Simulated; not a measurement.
# Al2HgS4, r2SCAN: a self-consistent calculation at fixed positions

Program: an electronic-structure code (development build), plane waves with its own PAW datasets. The cell matches entry 1537365 of the Crystallography Open Database, at 0.992 times its volume per atom.

## Input

Lengths are in Å, energies in eV and positions fractional. Keys for the starting density, mixing and convergence are left out.

```yaml
crystal:
  lattice:
    - [0.0, 5.472663, 0.0]
    - [5.472663, 0.0, 0.0]
    - [2.736331, 2.736331, -5.115663]
  atoms:
    - { symbol: Al, position: [0.5, 0.5, 0.0] }
    - { symbol: Hg, position: [0.0, 0.0, 0.0] }
    - { symbol: Al, position: [0.75, 0.25, 0.5] }
    - { symbol: S, position: [0.397, 0.417, 0.726] }
    - { symbol: S, position: [0.583, 0.123, 0.274] }
    - { symbol: S, position: [0.877, 0.857, 0.726] }
    - { symbol: S, position: [0.143, 0.603, 0.274] }
kpoints:
  mp_grid: { grid: [4, 4, 4], shift: [0.0, 0.0, 0.0] }
magnetization:
  spin_polarized: false
scf:
  occupations: { method: fermi_dirac }
  lower_state_search: "off"
hamiltonian:
  pseudopotentials: { kind: paw }
  xc: r2scan
basis:
  ecutwfc: 500
```

## Result

- Free energy: -18538.6454 eV per cell, -2648.3779 eV per atom (its zero depends on the PAW datasets)
- Energy extrapolated to zero smearing: -18538.6454 eV per cell
- Valence electrons: 50
- k-points at the start of the run: 14
- Spin: not polarised

Electrons near each atom are the smooth valence density's integral over a sphere (radii in Å: Al 1.40, Hg 1.40, S 1.32). The spheres may overlap, only waves up to 11 Å⁻¹ are summed, and the values aren't ionic charges.

| Atom | Electrons |
|---|---|
| Al 1 | 2.45 |
| Hg 2 | 18.64 |
| Al 3 | 2.24 |
| S 4 | 5.45 |
| S 5 | 5.45 |
| S 6 | 5.45 |
| S 7 | 5.45 |

Long-wave Fourier components of the smooth valence density, as its integral over the cell times exp(-iG·r), in electrons:

| h k l | d, Å | Re | Im |
|---|---|---|---|
| 0 0 1 | 5.116 | 13.9 | 0.00 |
| 0 1 1 | 4.826 | 13.4 | 0.57 |
| 0 1 0 | 4.826 | 13.4 | -0.57 |
| 1 0 0 | 4.826 | 13.4 | 0.57 |
| 1 0 1 | 4.826 | 13.4 | -0.57 |
| 1 1 1 | 3.870 | 14.9 | 0.00 |
| 1 -1 0 | 3.870 | 14.9 | 0.00 |
| 1 1 2 | 3.086 | 13.8 | -10.9 |
| 1 -1 1 | 3.086 | 13.8 | 10.9 |
| 1 -1 -1 | 3.086 | 13.8 | -10.9 |
| 1 1 0 | 3.086 | 13.8 | 10.9 |
| 0 1 2 | 2.894 | 12.8 | -0.56 |
| 0 1 -1 | 2.894 | 12.8 | 0.56 |
| 1 0 2 | 2.894 | 12.8 | 0.56 |

This state isn't known to be the ground state.
